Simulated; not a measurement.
# As2Li2O6LuNi5, r2SCAN: a self-consistent calculation at fixed positions

Program: an electronic-structure code (development build), plane waves with its own PAW datasets. The cell is a stack of two films. It was generated, and needn't be a real material.

## Input

Lengths are in Å, energies in eV and positions fractional. Keys for the starting density, mixing and convergence are left out.

```yaml
crystal:
  lattice:
    - [5.206121, -0.007058, -0.018116]
    - [-2.27463, -4.280151, 0.003909]
    - [-0.0306, 0.008252, 8.765484]
  atoms:
    - { symbol: As, position: [0.98624, 0.182608, 0.137622] }
    - { symbol: As, position: [0.889915, 0.641335, 0.264554] }
    - { symbol: Li, position: [0.462826, 0.9327, 0.027095] }
    - { symbol: Li, position: [0.433732, 0.90782, 0.371221] }
    - { symbol: O, position: [0.759879, 0.383328, 0.114853] }
    - { symbol: O, position: [0.583295, 0.374584, 0.421903] }
    - { symbol: O, position: [0.693109, 0.851894, 0.230797] }
    - { symbol: O, position: [0.123873, 0.470443, 0.263851] }
    - { symbol: O, position: [0.040296, 0.831119, 0.466975] }
    - { symbol: O, position: [0.157917, 0.94706, 0.189279] }
    - { symbol: Lu, position: [0.492752, 0.99378, 0.662117] }
    - { symbol: Ni, position: [0.479426, 0.514546, 0.852877] }
    - { symbol: Ni, position: [0.042547, 0.555607, 0.880737] }
    - { symbol: Ni, position: [0.977343, 0.036027, 0.862831] }
    - { symbol: Ni, position: [0.118476, 0.341149, 0.685708] }
    - { symbol: Ni, position: [0.871367, 0.765156, 0.659743] }
kpoints:
  mp_grid: { grid: [4, 4, 2], shift: [0.5, 0.0, 0.0] }
magnetization:
  spin_polarized: false
scf:
  occupations: { method: cold, width: 0.2612 }
  lower_state_search: "off"
hamiltonian:
  pseudopotentials: { kind: paw }
  xc: r2scan
basis:
  ecutwfc: 500
```

## Result

- Free energy: -57513.6270 eV per cell, -3594.6017 eV per atom (its zero depends on the PAW datasets)
- Energy extrapolated to zero smearing: -57513.6429 eV per cell
- Valence electrons: 187
- k-points at the start of the run: 16
- Spin: not polarised

Electrons near each atom are the smooth valence density's integral over a sphere (radii in Å: As 1.40, Li 1.40, O 0.95, Lu 1.40, Ni 1.38). The spheres may overlap, only waves up to 11 Å⁻¹ are summed, and the values aren't ionic charges.

| Atom | Electrons |
|---|---|
| As 1 | 16.11 |
| As 2 | 17.01 |
| Li 3 | 2.97 |
| Li 4 | 3.36 |
| O 5 | 5.91 |
| O 6 | 5.54 |
| O 7 | 5.89 |
| O 8 | 6.01 |
| O 9 | 5.66 |
| O 10 | 6.05 |
| Lu 11 | 22.77 |
| Ni 12 | 17.68 |
| Ni 13 | 17.78 |
| Ni 14 | 18.25 |
| Ni 15 | 18.10 |
| Ni 16 | 18.06 |

Long-wave Fourier components of the smooth valence density, as its integral over the cell times exp(-iG·r), in electrons:

| h k l | d, Å | Re | Im |
|---|---|---|---|
| 0 0 1 | 8.765 | 10.4 | 37.5 |
| 1 0 0 | 4.601 | 39.8 | 6.47 |
| 0 0 2 | 4.383 | -49.5 | -8.01 |
| 1 -1 0 | 4.293 | 8.67 | 3.28 |
| 0 1 0 | 4.283 | -2.50 | 9.10 |
| 1 0 -1 | 4.085 | 5.15 | 5.53 |
| 1 0 1 | 4.062 | 30.1 | -9.35 |
| 1 -1 -1 | 3.863 | 23.9 | 9.51 |
| 0 1 -1 | 3.851 | -12.2 | -13.7 |
| 1 -1 1 | 3.849 | -8.86 | 24.3 |
| 0 1 1 | 3.845 | -13.0 | -8.02 |
| 1 0 -2 | 3.184 | -20.6 | -2.73 |
| 1 0 2 | 3.162 | -5.40 | -0.54 |
| 1 -1 -2 | 3.074 | -12.2 | -24.3 |

This state isn't known to be the ground state.
